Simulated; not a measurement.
# BrP2Ni2, a composed functional: a self-consistent calculation at fixed positions

Program: an electronic-structure code (development build), plane waves with its own PAW datasets. The cell is a known structure type with other elements put in, then strained and with its atoms displaced. It was generated, and needn't be a real material.

## Input

Lengths are in Å, energies in eV and positions fractional. Keys for the starting density, mixing and convergence are left out.

```yaml
crystal:
  lattice:
    - [0.017163, 4.166707, -0.008786]
    - [4.116451, 0.017163, -0.008916]
    - [2.077706, 2.102675, -5.033403]
  atoms:
    - { symbol: Br, position: [0.028882, 0.056321, 0.006021] }
    - { symbol: P, position: [0.381342, 0.376082, 0.219404] }
    - { symbol: P, position: [0.643153, 0.635121, 0.752459] }
    - { symbol: Ni, position: [0.693143, 0.279678, 0.501628] }
    - { symbol: Ni, position: [0.253919, 0.759167, 0.455064] }
kpoints:
  mp_grid: { grid: [5, 5, 4], shift: [0.5, 0.5, 0.0] }
magnetization:
  spin_polarized: false
scf:
  occupations: { method: cold, width: 0.0286 }
  lower_state_search: "off"
hamiltonian:
  pseudopotentials: { kind: paw }
  xc: { exchange: { rpw86: 0.48, rpbe: 0.52 }, correlation: lda }
basis:
  ecutwfc: 420
```

## Result

- Free energy: -16171.4148 eV per cell, -3234.2830 eV per atom (its zero depends on the PAW datasets)
- Energy extrapolated to zero smearing: -16171.4145 eV per cell
- Valence electrons: 53
- k-points at the start of the run: 51
- Spin: not polarised

Electrons near each atom are the smooth valence density's integral over a sphere (radii in Å: Br 1.40, P 1.39, Ni 1.38). The spheres may overlap, only waves up to 11 Å⁻¹ are summed, and the values aren't ionic charges.

| Atom | Electrons |
|---|---|
| Br 1 | 6.07 |
| P 2 | 4.55 |
| P 3 | 4.45 |
| Ni 4 | 17.48 |
| Ni 5 | 17.50 |

Long-wave Fourier components of the smooth valence density, as its integral over the cell times exp(-iG·r), in electrons:

| h k l | d, Å | Re | Im |
|---|---|---|---|
| 0 0 1 | 5.024 | -25.8 | -4.43 |
| 1 0 1 | 3.855 | 1.06 | -0.53 |
| 1 0 0 | 3.843 | -5.18 | -1.40 |
| 0 1 1 | 3.815 | 5.90 | -1.66 |
| 0 1 0 | 3.803 | -1.69 | -1.02 |
| 1 1 1 | 2.941 | -20.9 | -6.42 |
| 1 -1 0 | 2.916 | -18.9 | -7.10 |
| 1 0 2 | 2.616 | 5.80 | 0.66 |
| 1 0 -1 | 2.605 | 12.2 | -0.33 |
| 0 1 2 | 2.604 | -5.49 | -2.03 |
| 0 1 -1 | 2.593 | 1.63 | -0.34 |
| 1 1 2 | 2.545 | 25.6 | 6.52 |
| 1 1 0 | 2.531 | 26.2 | 0.10 |
| 1 -1 -1 | 2.522 | 24.7 | 3.89 |

This state isn't known to be the ground state.
